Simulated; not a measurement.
# OGa2, PBEsol: a self-consistent calculation at fixed positions

Program: an electronic-structure code (development build), plane waves with its own PAW datasets. The cell is a known structure type with other elements put in, at an estimated volume. It was generated, and needn't be a real material.

## Input

Lengths are in Å, energies in eV and positions fractional. Keys for the starting density, mixing and convergence are left out.

```yaml
crystal:
  lattice:
    - [1.635537, 2.832833, 0.0]
    - [-1.635537, 2.832833, 0.0]
    - [0.0, 0.0, 4.054296]
  atoms:
    - { symbol: O, position: [0.0, 0.0, 0.0] }
    - { symbol: Ga, position: [0.3333, 0.3334, 0.5] }
    - { symbol: Ga, position: [0.6666, 0.6667, 0.5] }
kpoints:
  mp_grid: { grid: [6, 6, 5], shift: [0.0, 0.0, 0.0] }
magnetization:
  spin_polarized: false
scf:
  occupations: { method: fermi_dirac }
  lower_state_search: "off"
hamiltonian:
  pseudopotentials: { kind: paw }
  xc: pbesol
basis:
  ecutwfc: 420
```

## Result

- Free energy: -8037.4629 eV per cell, -2679.1543 eV per atom (its zero depends on the PAW datasets)
- Energy extrapolated to zero smearing: -8037.4441 eV per cell
- Valence electrons: 32
- k-points at the start of the run: 39
- Spin: not polarised

Electrons near each atom are the smooth valence density's integral over a sphere (radii in Å: O 0.95, Ga 1.40). The spheres may overlap, only waves up to 11 Å⁻¹ are summed, and the values aren't ionic charges.

| Atom | Electrons |
|---|---|
| O 1 | 5.35 |
| Ga 2 | 13.69 |
| Ga 3 | 13.69 |

Long-wave Fourier components of the smooth valence density, as its integral over the cell times exp(-iG·r), in electrons:

| h k l | d, Å | Re | Im |
|---|---|---|---|
| 0 0 1 | 4.054 | -15.7 | 0.00 |
| 0 1 0 | 2.833 | -4.51 | 0.00 |
| 1 0 0 | 2.833 | -4.51 | 0.00 |
| 1 1 0 | 2.833 | -4.50 | 0.00 |
| 0 1 1 | 2.322 | 11.2 | 0.00 |
| 0 1 -1 | 2.322 | 11.2 | 0.00 |
| 1 0 1 | 2.322 | 11.2 | 0.00 |
| 1 0 -1 | 2.322 | 11.2 | 0.00 |
| 1 1 1 | 2.322 | 11.2 | 0.00 |
| 1 1 -1 | 2.322 | 11.2 | 0.00 |
| 0 0 2 | 2.027 | 17.3 | 0.00 |
| 0 1 2 | 1.649 | -3.82 | 0.00 |
| 0 1 -2 | 1.649 | -3.82 | 0.00 |
| 1 0 2 | 1.649 | -3.82 | 0.00 |

This state isn't known to be the ground state.
